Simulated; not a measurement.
# Ho2Ge2P2, r2SCAN: a self-consistent calculation at fixed positions

Program: an electronic-structure code (development build), plane waves with its own PAW datasets. The cell is a known structure type with other elements put in, at an estimated volume. It was generated, and needn't be a real material.

## Input

Lengths are in Å, energies in eV and positions fractional. Keys for the starting density, mixing and convergence are left out.

```yaml
crystal:
  lattice:
    - [3.694749, 0.0, 0.0]
    - [0.0, 3.694749, 0.0]
    - [0.0, 0.0, 8.197169]
  atoms:
    - { symbol: Ho, position: [0.25, 0.25, 0.24875] }
    - { symbol: Ho, position: [0.75, 0.75, 0.75125] }
    - { symbol: Ge, position: [0.75, 0.25, 0.0] }
    - { symbol: Ge, position: [0.25, 0.75, 0.0] }
    - { symbol: P, position: [0.25, 0.25, 0.61556] }
    - { symbol: P, position: [0.75, 0.75, 0.38444] }
kpoints:
  mp_grid: { grid: [5, 5, 3], shift: [0.5, 0.5, 0.0] }
magnetization:
  spin_polarized: false
scf:
  occupations: { method: fermi_dirac, width: 0.0123 }
  lower_state_search: "off"
hamiltonian:
  pseudopotentials: { kind: paw }
  xc: r2scan
basis:
  ecutwfc: 500
```

## Result

- Free energy: -32780.8937 eV per cell, -5463.4823 eV per atom (its zero depends on the PAW datasets)
- Energy extrapolated to zero smearing: -32780.8860 eV per cell
- Valence electrons: 80
- k-points at the start of the run: 12
- Spin: not polarised

Electrons near each atom are the smooth valence density's integral over a sphere (radii in Å: Ho 1.40, Ge 1.40, P 1.39). The spheres may overlap, only waves up to 11 Å⁻¹ are summed, and the values aren't ionic charges.

| Atom | Electrons |
|---|---|
| Ho 1 | 19.13 |
| Ho 2 | 19.13 |
| Ge 3 | 13.35 |
| Ge 4 | 13.35 |
| P 5 | 4.35 |
| P 6 | 4.35 |

Long-wave Fourier components of the smooth valence density, as its integral over the cell times exp(-iG·r), in electrons:

| h k l | d, Å | Re | Im |
|---|---|---|---|
| 0 0 1 | 8.197 | 20.1 | 0.00 |
| 0 0 2 | 4.099 | -9.26 | 0.00 |
| 0 1 1 | 3.368 | -26.2 | 0.00 |
| 0 1 -1 | 3.368 | 26.2 | 0.00 |
| 1 0 1 | 3.368 | -26.2 | 0.00 |
| 1 0 -1 | 3.368 | 26.2 | 0.00 |
| 0 1 2 | 2.744 | -3.27 | 0.00 |
| 0 1 -2 | 2.744 | 3.27 | 0.00 |
| 1 0 2 | 2.744 | -3.27 | 0.00 |
| 1 0 -2 | 2.744 | 3.27 | 0.00 |
| 0 0 3 | 2.732 | 19.1 | 0.00 |
| 1 1 0 | 2.613 | -8.83 | 0.00 |
| 1 -1 0 | 2.613 | 8.83 | 0.00 |
| 1 1 1 | 2.489 | 18.5 | 0.00 |

A later search on this cell and these settings reached a state 77 meV per atom lower, so the state above isn't the ground state.
